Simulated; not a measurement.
# Se4Pt2, r2SCAN: a self-consistent calculation at fixed positions

Program: an electronic-structure code (development build), plane waves with its own PAW datasets. The cell is a known structure type with other elements put in, at an estimated volume. It was generated, and needn't be a real material.

## Input

Lengths are in Å, energies in eV and positions fractional. Keys for the starting density, mixing and convergence are left out.

```yaml
crystal:
  lattice:
    - [-2.925085, 2.925085, 3.655036]
    - [2.925085, -2.925085, 3.655036]
    - [2.925085, 2.925085, -3.655036]
  atoms:
    - { symbol: Se, position: [0.622, 0.122, 0.744] }
    - { symbol: Se, position: [0.122, 0.378, 0.5] }
    - { symbol: Se, position: [0.378, 0.878, 0.256] }
    - { symbol: Se, position: [0.878, 0.622, 0.5] }
    - { symbol: Pt, position: [0.25, 0.25, 0.0] }
    - { symbol: Pt, position: [0.75, 0.75, 0.0] }
kpoints:
  mp_grid: { grid: [4, 4, 4], shift: [0.5, 0.5, 0.5] }
magnetization:
  spin_polarized: false
scf:
  occupations: { method: fermi_dirac, width: 0.1462 }
  lower_state_search: "off"
hamiltonian:
  pseudopotentials: { kind: paw }
  xc: r2scan
basis:
  ecutwfc: 500
```

## Result

- Free energy: -46981.7830 eV per cell, -7830.2972 eV per atom (its zero depends on the PAW datasets)
- Energy extrapolated to zero smearing: -46981.6481 eV per cell
- Valence electrons: 100
- k-points at the start of the run: 11
- Spin: not polarised

Electrons near each atom are the smooth valence density's integral over a sphere (radii in Å: Se 1.40, Pt 1.40). The spheres may overlap, only waves up to 11 Å⁻¹ are summed, and the values aren't ionic charges.

| Atom | Electrons |
|---|---|
| Se 1 | 15.33 |
| Se 2 | 15.33 |
| Se 3 | 15.33 |
| Se 4 | 15.33 |
| Pt 5 | 16.69 |
| Pt 6 | 16.69 |

Long-wave Fourier components of the smooth valence density, as its integral over the cell times exp(-iG·r), in electrons:

| h k l | d, Å | Re | Im |
|---|---|---|---|
| 0 0 1 | 4.137 | 0.88 | 0.00 |
| 1 -1 0 | 4.137 | 0.88 | 0.00 |
| 1 1 -1 | 3.655 | 22.8 | 0.00 |
| 1 -1 1 | 2.925 | 22.9 | 0.00 |
| 1 -1 -1 | 2.925 | 22.9 | 0.00 |
| 0 2 -1 | 2.739 | -41.0 | 0.00 |
| 1 1 0 | 2.739 | -41.0 | 0.00 |
| 1 1 -2 | 2.739 | -41.0 | 0.00 |
| 2 0 -1 | 2.739 | -41.0 | 0.00 |
| 2 -1 0 | 2.463 | 26.1 | 0.00 |
| 2 -1 -1 | 2.463 | -26.1 | 0.00 |
| 0 1 1 | 2.463 | 26.1 | 0.00 |
| 0 1 -2 | 2.463 | -26.1 | 0.00 |
| 1 0 1 | 2.463 | -26.1 | 0.00 |

This state isn't known to be the ground state.
